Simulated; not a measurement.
# Y3Ag3Mg3, a composed functional: a self-consistent calculation at fixed positions

Program: an electronic-structure code (development build), plane waves with its own PAW datasets. The cell is strained, with displaced atoms. It was generated, and needn't be a real material.

## Input

Lengths are in Å, energies in eV and positions fractional. Keys for the starting density, mixing and convergence are left out.

```yaml
crystal:
  lattice:
    - [3.762486, 6.56691, 0.003227]
    - [-3.774336, 6.573752, 0.009493]
    - [-0.003384, 0.003967, 4.071605]
  atoms:
    - { symbol: "Y", position: [0.580413, 0.434, 0.511339] }
    - { symbol: "Y", position: [0.345603, 0.025641, 0.561941] }
    - { symbol: "Y", position: [0.013478, 0.595149, 0.532197] }
    - { symbol: Ag, position: [0.318941, 0.340988, 0.956904] }
    - { symbol: Ag, position: [0.667997, 0.667109, 0.968691] }
    - { symbol: Ag, position: [0.979767, 0.018138, 0.513421] }
    - { symbol: Mg, position: [0.275384, 0.742021, 0.954806] }
    - { symbol: Mg, position: [0.766868, 0.996079, 0.923125] }
    - { symbol: Mg, position: [0.981854, 0.24852, 0.0246] }
kpoints:
  mp_grid: { grid: [3, 3, 5], shift: [0.0, 0.0, 0.5] }
magnetization:
  spin_polarized: false
scf:
  occupations: { method: gaussian, width: 0.0192 }
  lower_state_search: "off"
hamiltonian:
  pseudopotentials: { kind: paw }
  xc:
    exchange: { pbe: { weight: 1.0, kappa: 0.789, mu: 0.2146 } }
    correlation: { pbe: { weight: 1.0, beta: 0.084 } }
basis:
  ecutwfc: 420
```

## Result

- Free energy: -40030.3825 eV per cell, -4447.8203 eV per atom (its zero depends on the PAW datasets)
- Energy extrapolated to zero smearing: -40030.3819 eV per cell
- Valence electrons: 120
- k-points at the start of the run: 23
- Spin: not polarised

Electrons near each atom are the smooth valence density's integral over a sphere (radii in Å: Y 1.40, Ag 1.40, Mg 1.40). The spheres may overlap, only waves up to 11 Å⁻¹ are summed, and the values aren't ionic charges.

| Atom | Electrons |
|---|---|
| Y 1 | 8.86 |
| Y 2 | 8.89 |
| Y 3 | 8.85 |
| Ag 4 | 18.21 |
| Ag 5 | 18.19 |
| Ag 6 | 18.32 |
| Mg 7 | 9.13 |
| Mg 8 | 9.10 |
| Mg 9 | 9.12 |

Long-wave Fourier components of the smooth valence density, as its integral over the cell times exp(-iG·r), in electrons:

| h k l | d, Å | Re | Im |
|---|---|---|---|
| 1 1 0 | 6.570 | 5.83 | -2.71 |
| 0 1 0 | 6.543 | 1.04 | -1.30 |
| 1 0 0 | 6.533 | 5.87 | -1.24 |
| 0 0 1 | 4.072 | 16.8 | 17.7 |
| 1 2 0 | 3.790 | 27.1 | 0.50 |
| 2 1 0 | 3.784 | 23.8 | 4.64 |
| 1 -1 0 | 3.768 | 31.0 | 8.23 |
| 1 1 1 | 3.464 | -21.1 | -3.36 |
| 0 1 1 | 3.461 | -19.1 | 4.11 |
| 1 1 -1 | 3.458 | -12.4 | 0.71 |
| 1 0 -1 | 3.456 | -17.8 | 3.81 |
| 1 0 1 | 3.455 | -15.0 | -2.85 |
| 0 1 -1 | 3.453 | -13.8 | 0.02 |
| 2 2 0 | 3.285 | 0.53 | -3.19 |

This state isn't known to be the ground state.
